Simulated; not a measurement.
# Al5Gd, PBE: a self-consistent calculation at fixed positions

Program: an electronic-structure code (development build), plane waves with its own PAW datasets. The cell is a known structure type with other elements put in, then strained and with its atoms displaced. It was generated, and needn't be a real material.

## Input

Lengths are in Å, energies in eV and positions fractional. Keys for the starting density, mixing and convergence are left out.

```yaml
crystal:
  lattice:
    - [5.133295, 0.005579, 0.044294]
    - [-2.561816, 4.377644, -0.03027]
    - [0.036341, -0.007695, 4.270428]
  atoms:
    - { symbol: Al, position: [0.319501, 0.605541, 0.003039] }
    - { symbol: Al, position: [0.674857, 0.313024, 0.007344] }
    - { symbol: Gd, position: [0.039615, 0.056211, 0.019313] }
    - { symbol: Al, position: [0.509167, 0.006392, 0.480426] }
    - { symbol: Al, position: [0.510523, 0.450321, 0.512434] }
    - { symbol: Al, position: [0.956262, 0.505063, 0.450042] }
kpoints:
  mp_grid: { grid: [4, 4, 4], shift: [0.5, 0.5, 0.5] }
magnetization:
  spin_polarized: false
scf:
  occupations: { method: fermi_dirac }
  lower_state_search: "off"
hamiltonian:
  pseudopotentials: { kind: paw }
  xc: pbe
basis:
  ecutwfc: 420
```

## Result

- Free energy: -12010.4165 eV per cell, -2001.7361 eV per atom (its zero depends on the PAW datasets)
- Energy extrapolated to zero smearing: -12010.0364 eV per cell
- Valence electrons: 33
- k-points at the start of the run: 32
- Spin: not polarised

Electrons near each atom are the smooth valence density's integral over a sphere (radii in Å: Al 1.40, Gd 1.40). The spheres may overlap, only waves up to 11 Å⁻¹ are summed, and the values aren't ionic charges.

| Atom | Electrons |
|---|---|
| Al 1 | 2.54 |
| Al 2 | 2.73 |
| Gd 3 | 16.17 |
| Al 4 | 2.61 |
| Al 5 | 2.77 |
| Al 6 | 2.73 |

Long-wave Fourier components of the smooth valence density, as its integral over the cell times exp(-iG·r), in electrons:

| h k l | d, Å | Re | Im |
|---|---|---|---|
| 1 0 0 | 4.433 | 10.4 | -2.80 |
| 1 -1 0 | 4.424 | 10.8 | 0.73 |
| 0 1 0 | 4.380 | 9.63 | -5.80 |
| 0 0 1 | 4.270 | 12.0 | -2.30 |
| 1 -1 1 | 3.098 | 10.9 | 0.84 |
| 1 0 1 | 3.095 | 10.3 | -4.44 |
| 0 1 -1 | 3.063 | 10.3 | -2.62 |
| 1 0 -1 | 3.056 | 10.7 | -1.56 |
| 0 1 1 | 3.052 | 9.30 | -4.83 |
| 1 -1 -1 | 3.047 | 10.5 | 2.65 |
| 2 -1 0 | 2.566 | 9.26 | -1.42 |
| 1 1 0 | 2.541 | 7.51 | -4.93 |
| 1 -2 0 | 2.536 | 8.14 | 3.93 |
| 2 0 0 | 2.216 | 6.51 | -3.65 |

This state isn't known to be the ground state.
